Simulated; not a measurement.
# F6Br2, a composed functional: a self-consistent calculation at fixed positions

Program: an electronic-structure code (development build), plane waves with its own PAW datasets. The cell is a known structure type with other elements put in, at an estimated volume, with no exact symmetry. It was generated, and needn't be a real material.

## Input

Lengths are in Å, energies in eV and positions fractional. Keys for the starting density, mixing and convergence are left out.

```yaml
crystal:
  lattice:
    - [2.58489463, 3.46470161, -0.0365789]
    - [2.68748135, -3.5393421, 0.08053783]
    - [-0.05478474, 0.1061987, -7.10325357]
  atoms:
    - { symbol: F, position: [0.114276, 0.874901, 0.028737] }
    - { symbol: F, position: [0.870308, 0.116197, 0.522114] }
    - { symbol: F, position: [0.563076, 0.433362, 0.787172] }
    - { symbol: F, position: [0.429666, 0.534523, 0.281484] }
    - { symbol: F, position: [0.242507, 0.759189, 0.695752] }
    - { symbol: F, position: [0.754321, 0.24339, 0.191308] }
    - { symbol: Br, position: [0.336326, 0.655131, 0.927116] }
    - { symbol: Br, position: [0.65352, 0.346203, 0.436599] }
kpoints:
  mp_grid: { grid: [4, 4, 3], shift: [0.0, 0.0, 0.5] }
magnetization:
  spin_polarized: false
scf:
  occupations: { method: fermi_dirac }
  lower_state_search: "off"
hamiltonian:
  pseudopotentials: { kind: paw }
  xc: { exchange: pbe, correlation: lyp }
basis:
  ecutwfc: 420
```

## Result

- Free energy: -10411.2225 eV per cell, -1301.4028 eV per atom (its zero depends on the PAW datasets)
- Energy extrapolated to zero smearing: -10411.2225 eV per cell
- Valence electrons: 56
- k-points at the start of the run: 26
- Spin: not polarised

Electrons near each atom are the smooth valence density's integral over a sphere (radii in Å: F 0.96, Br 1.40). The spheres may overlap, only waves up to 11 Å⁻¹ are summed, and the values aren't ionic charges.

| Atom | Electrons |
|---|---|
| F 1 | 6.75 |
| F 2 | 6.74 |
| F 3 | 6.70 |
| F 4 | 6.69 |
| F 5 | 6.65 |
| F 6 | 6.62 |
| Br 7 | 7.18 |
| Br 8 | 6.99 |

Long-wave Fourier components of the smooth valence density, as its integral over the cell times exp(-iG·r), in electrons:

| h k l | d, Å | Re | Im |
|---|---|---|---|
| 0 0 1 | 7.100 | 0.24 | 0.01 |
| 0 1 0 | 4.269 | -6.70 | -0.95 |
| 1 0 0 | 4.154 | -6.23 | 0.05 |
| 0 1 -1 | 3.711 | 8.16 | 8.02 |
| 0 1 1 | 3.609 | -8.65 | 8.34 |
| 1 0 1 | 3.595 | 7.58 | -8.17 |
| 1 0 -1 | 3.575 | -6.90 | -7.70 |
| 0 0 2 | 3.550 | -3.97 | -1.32 |
| 1 -1 0 | 3.500 | -4.79 | -0.96 |
| 1 -1 1 | 3.179 | 4.23 | -8.16 |
| 1 -1 -1 | 3.101 | -4.36 | -6.55 |
| 0 1 -2 | 2.773 | 13.5 | 9.28 |
| 1 0 2 | 2.707 | 13.8 | -7.17 |
| 1 0 -2 | 2.690 | 13.3 | 9.06 |

This state isn't known to be the ground state.
